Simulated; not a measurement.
# Hf2Sn4, BLYP: a self-consistent calculation at fixed positions

Program: an electronic-structure code (development build), plane waves with its own PAW datasets. The cell is a known structure type with other elements put in, then strained and with its atoms displaced. It was generated, and needn't be a real material.

## Input

Lengths are in Å, energies in eV and positions fractional. Keys for the starting density, mixing and convergence are left out.

```yaml
crystal:
  lattice:
    - [4.209364, -0.006874, -0.000449]
    - [2.117384, -7.852902, -0.004684]
    - [0.000441, -0.002369, -4.158625]
  atoms:
    - { symbol: Hf, position: [0.071355, 0.804992, 0.780455] }
    - { symbol: Hf, position: [0.972904, 0.226707, 0.208516] }
    - { symbol: Sn, position: [0.379096, 0.126413, 0.738636] }
    - { symbol: Sn, position: [0.574812, 0.87822, 0.242202] }
    - { symbol: Sn, position: [0.787535, 0.490523, 0.733085] }
    - { symbol: Sn, position: [0.211804, 0.474914, 0.253582] }
kpoints:
  mp_grid: { grid: [5, 3, 4], shift: [0.5, 0.0, 0.0] }
magnetization:
  spin_polarized: false
scf:
  occupations: { method: methfessel_paxton, width: 0.2099 }
  lower_state_search: "off"
hamiltonian:
  pseudopotentials: { kind: paw }
  xc: blyp
basis:
  ecutwfc: 420
```

## Result

- Free energy: -55649.6839 eV per cell, -9274.9473 eV per atom (its zero depends on the PAW datasets)
- Energy extrapolated to zero smearing: -55649.6865 eV per cell
- Valence electrons: 108
- k-points at the start of the run: 31
- Spin: not polarised

Electrons near each atom are the smooth valence density's integral over a sphere (radii in Å: Hf 1.40, Sn 1.40). The spheres may overlap, only waves up to 11 Å⁻¹ are summed, and the values aren't ionic charges.

| Atom | Electrons |
|---|---|
| Hf 1 | 23.89 |
| Hf 2 | 24.28 |
| Sn 3 | 12.59 |
| Sn 4 | 12.48 |
| Sn 5 | 12.52 |
| Sn 6 | 12.62 |

Long-wave Fourier components of the smooth valence density, as its integral over the cell times exp(-iG·r), in electrons:

| h k l | d, Å | Re | Im |
|---|---|---|---|
| 0 1 0 | 7.849 | 4.53 | -4.21 |
| 0 0 1 | 4.159 | 7.78 | 0.18 |
| 1 1 0 | 4.069 | -4.72 | -8.43 |
| 1 0 0 | 4.062 | 27.0 | -7.82 |
| 0 2 0 | 3.925 | -15.3 | 11.3 |
| 0 1 1 | 3.676 | -21.1 | 2.90 |
| 0 1 -1 | 3.673 | 27.3 | -4.10 |
| 1 2 0 | 3.285 | -28.9 | 8.65 |
| 1 -1 0 | 3.275 | -8.54 | 0.04 |
| 1 1 1 | 2.909 | -10.7 | 6.79 |
| 1 1 -1 | 2.908 | 18.9 | -9.55 |
| 1 0 -1 | 2.906 | 3.62 | -0.82 |
| 1 0 1 | 2.906 | 10.6 | -0.70 |
| 0 2 1 | 2.856 | -5.51 | 4.32 |

This state isn't known to be the ground state.
